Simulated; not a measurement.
# Fe2O7P2, a composed functional: a self-consistent calculation at fixed positions

Program: an electronic-structure code (development build), plane waves with its own PAW datasets. The cell is strained, with displaced atoms. It was generated, and needn't be a real material.

## Input

Lengths are in Å, energies in eV and positions fractional. Keys for the starting density, mixing and convergence are left out.

```yaml
crystal:
  lattice:
    - [5.483448, -0.026553, 0.025153]
    - [-1.271312, 5.152629, -0.031071]
    - [-0.622239, -0.887135, 4.28632]
  atoms:
    - { symbol: Fe, position: [0.702023, 0.385618, 0.469043] }
    - { symbol: O, position: [0.073778, 0.42411, 0.707691] }
    - { symbol: O, position: [0.925305, 0.692861, 0.267442] }
    - { symbol: O, position: [0.373261, 0.448264, 0.173428] }
    - { symbol: O, position: [0.621765, 0.702304, 0.749246] }
    - { symbol: O, position: [0.62565, 0.991246, 0.243682] }
    - { symbol: O, position: [0.049719, 0.054216, 0.932246] }
    - { symbol: P, position: [0.767585, 0.849599, 0.030806] }
    - { symbol: Fe, position: [0.295129, 0.755849, 0.516986] }
    - { symbol: O, position: [0.334068, 0.153466, 0.698131] }
    - { symbol: P, position: [0.189108, 0.273155, 0.878047] }
kpoints:
  mp_grid: { grid: [4, 4, 4], shift: [0.0, 0.0, 0.0] }
magnetization:
  spin_polarized: false
scf:
  occupations: { method: fermi_dirac }
  lower_state_search: "off"
hamiltonian:
  pseudopotentials: { kind: paw }
  xc:
    exchange: { pbe: { weight: 1.0, kappa: 0.454, mu: 0.1486 } }
    correlation: pbesol
basis:
  ecutwfc: 420
```

## Result

- Free energy: -14320.6981 eV per cell, -1301.8816 eV per atom (its zero depends on the PAW datasets)
- Energy extrapolated to zero smearing: -14320.4735 eV per cell
- Valence electrons: 84
- k-points at the start of the run: 36
- Spin: not polarised

Electrons near each atom are the smooth valence density's integral over a sphere (radii in Å: Fe 1.40, O 0.95, P 1.39). The spheres may overlap, only waves up to 11 Å⁻¹ are summed, and the values aren't ionic charges.

| Atom | Electrons |
|---|---|
| Fe 1 | 15.35 |
| O 2 | 6.04 |
| O 3 | 5.68 |
| O 4 | 5.85 |
| O 5 | 6.06 |
| O 6 | 5.84 |
| O 7 | 6.23 |
| P 8 | 8.95 |
| Fe 9 | 15.37 |
| O 10 | 6.06 |
| P 11 | 13.02 |

Long-wave Fourier components of the smooth valence density, as the integral over the cell of the density times exp(-iG·r), in electrons:

| h k l | d, Å | Re | Im |
|---|---|---|---|
| 1 0 0 | 5.226 | -5.91 | -2.65 |
| 0 1 0 | 5.034 | -8.43 | 4.10 |
| 0 0 1 | 4.285 | -17.8 | 2.54 |
| 1 -1 0 | 4.252 | -2.81 | -2.99 |
| 1 0 -1 | 3.660 | -1.94 | -3.73 |
| 0 1 -1 | 3.660 | 7.91 | -6.31 |
| 1 1 0 | 3.214 | 5.48 | -6.12 |
| 1 -1 1 | 3.058 | 19.9 | 15.3 |
| 1 0 1 | 3.050 | 18.7 | 2.50 |
| 1 -1 -1 | 2.980 | 27.1 | 6.30 |
| 0 1 1 | 2.972 | 14.6 | -3.31 |
| 1 1 -1 | 2.942 | -29.8 | 15.0 |
| 2 -1 0 | 2.632 | 12.2 | 1.09 |
| 2 0 0 | 2.613 | -13.3 | -3.82 |

This state isn't known to be the ground state. Spin polarisation was switched off, and a magnetic state may lie much lower.
